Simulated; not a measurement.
# Cd2Cl2O2H2, PBEsol with spin-orbit coupling: a self-consistent calculation at fixed positions

Program: an electronic-structure code (development build), plane waves with its own PAW datasets. The cell is strained, with displaced atoms. It was generated, and needn't be a real material.

## Input

Lengths are in Å, energies in eV and positions fractional. Keys for the starting density, mixing and convergence are left out.

```yaml
crystal:
  lattice:
    - [1.872021, 3.23468, 0.002539]
    - [-1.873604, 3.235594, 0.015265]
    - [-0.035712, 0.028844, 10.510779]
  atoms:
    - { symbol: Cd, position: [0.341862, 0.336451, 0.999886] }
    - { symbol: Cd, position: [0.671876, 0.663284, 0.499236] }
    - { symbol: Cl, position: [0.33638, 0.325142, 0.338732] }
    - { symbol: Cl, position: [0.666405, 0.66559, 0.836286] }
    - { symbol: O, position: [0.001258, 0.998739, 0.100063] }
    - { symbol: O, position: [0.998774, 0.002734, 0.601793] }
    - { symbol: H, position: [0.000241, 0.995283, 0.998814] }
    - { symbol: H, position: [0.994755, 0.001003, 0.500808] }
kpoints:
  mp_grid: { grid: [6, 6, 2], shift: [0.0, 0.0, 0.0] }
magnetization:
  noncollinear: true
  spin_orbit: true
scf:
  occupations: { method: fermi_dirac, width: 0.0257 }
hamiltonian:
  pseudopotentials: { kind: paw_fr }
  xc: pbesol
basis:
  ecutwfc: 420
```

## Result

- Free energy: -19648.8499 eV per cell, -2456.1062 eV per atom (its zero depends on the PAW datasets)
- Energy extrapolated to zero smearing: -19648.8499 eV per cell
- Valence electrons: 68
- k-points at the start of the run: 40
- Spin: spinor wavefunctions, with every site's spin moment under 0.01 μB

Electrons near each atom are the smooth valence density's integral over a sphere (radii in Å: Cd 1.40, Cl 1.28, O 0.95, H 0.66). The spheres may overlap, only waves up to 11 Å⁻¹ are summed, and the values aren't ionic charges.

| Atom | Electrons |
|---|---|
| Cd 1 | 18.59 |
| Cd 2 | 18.59 |
| Cl 3 | 6.14 |
| Cl 4 | 6.13 |
| O 5 | 5.62 |
| O 6 | 5.62 |
| H 7 | 0.89 |
| H 8 | 0.90 |

Long-wave Fourier components of the smooth valence density, as its integral over the cell times exp(-iG·r), in electrons:

| h k l | d, Å | Re | Im |
|---|---|---|---|
| 0 0 1 | 10.511 | -0.05 | 0.04 |
| 0 0 2 | 5.255 | 34.0 | -0.38 |
| 0 0 3 | 3.503 | 0.13 | -0.40 |
| 0 1 0 | 3.242 | -7.82 | -0.15 |
| 1 0 0 | 3.241 | -7.79 | 0.67 |
| 1 1 0 | 3.235 | -6.78 | 0.47 |
| 0 1 1 | 3.106 | -5.30 | -20.1 |
| 1 0 -1 | 3.100 | 4.33 | -20.4 |
| 1 1 1 | 3.097 | 6.38 | 21.0 |
| 1 0 1 | 3.094 | -6.19 | -20.2 |
| 0 1 -1 | 3.091 | 5.20 | -19.8 |
| 1 1 -1 | 3.087 | -4.07 | 20.6 |
| 0 1 2 | 2.770 | -8.34 | -10.8 |
| 1 0 -2 | 2.762 | -7.93 | 11.4 |

This state isn't known to be the ground state.
